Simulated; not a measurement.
# SnYbNi2, PBE: a self-consistent calculation at fixed positions

Program: an electronic-structure code (development build), plane waves with its own PAW datasets. The cell is a known structure type with other elements put in, at an estimated volume, with no exact symmetry. It was generated, and needn't be a real material.

## Input

Lengths are in Å, energies in eV and positions fractional. Keys for the starting density, mixing and convergence are left out.

```yaml
crystal:
  lattice:
    - [-0.017597, 3.232638, 3.065972]
    - [3.153418, -0.063128, 3.111502]
    - [3.082271, 3.207022, 0.008019]
  atoms:
    - { symbol: Sn, position: [0.953687, 0.031317, 0.075645] }
    - { symbol: Yb, position: [0.477455, 0.509495, 0.536457] }
    - { symbol: Ni, position: [0.290858, 0.239689, 0.197757], spin: 1.33, spin_axis: [0.0, 0.0, 1.0] }
    - { symbol: Ni, position: [0.742552, 0.73328, 0.705208], spin: 1.33, spin_axis: [1.0, 0.0, 0.0] }
kpoints:
  mp_grid: { grid: [5, 5, 5], shift: [0.5, 0.0, 0.0] }
magnetization:
  noncollinear: true
  spin_orbit: false
scf:
  occupations: { method: fermi_dirac, width: 0.0317 }
hamiltonian:
  pseudopotentials: { kind: paw }
  xc: pbe
basis:
  ecutwfc: 420
```

## Result

The moments were held by a constraint that the input above leaves out: spin_locking {"lock_directions": true}.

- Free energy: -31498.5017 eV per cell, -7874.6254 eV per atom (its zero depends on the PAW datasets)
- Energy extrapolated to zero smearing: -31498.4946 eV per cell
- Valence electrons: 74
- k-points at the start of the run: 63
- Spin: spinor wavefunctions, with every site's spin moment under 0.01 μB

Electrons near each atom are the smooth valence density's integral over a sphere (radii in Å: Sn 1.40, Yb 1.40, Ni 1.38). The spheres may overlap, only waves up to 11 Å⁻¹ are summed, and the values aren't ionic charges.

| Atom | Electrons |
|---|---|
| Sn 1 | 12.64 |
| Yb 2 | 22.47 |
| Ni 3 | 17.87 |
| Ni 4 | 17.91 |

Long-wave Fourier components of the smooth valence density, as its integral over the cell times exp(-iG·r), in electrons:

| h k l | d, Å | Re | Im |
|---|---|---|---|
| 0 1 0 | 3.708 | -9.54 | -0.84 |
| 1 0 0 | 3.636 | -13.4 | 0.62 |
| 1 1 1 | 3.613 | -5.02 | 0.39 |
| 0 0 1 | 3.599 | -8.66 | 0.02 |
| 1 0 1 | 3.250 | -1.80 | -8.73 |
| 0 1 1 | 3.125 | -2.97 | -20.7 |
| 1 1 0 | 3.084 | -2.30 | 2.72 |
| 1 -1 0 | 2.285 | 41.3 | 1.22 |
| 0 1 -1 | 2.250 | 41.3 | -1.15 |
| 2 1 1 | 2.225 | 40.4 | 3.30 |
| 1 1 2 | 2.222 | 34.8 | 3.30 |
| 1 2 1 | 2.214 | 38.6 | 2.20 |
| 1 0 -1 | 2.177 | 36.4 | -0.16 |
| 1 -1 1 | 1.968 | -8.81 | 0.13 |
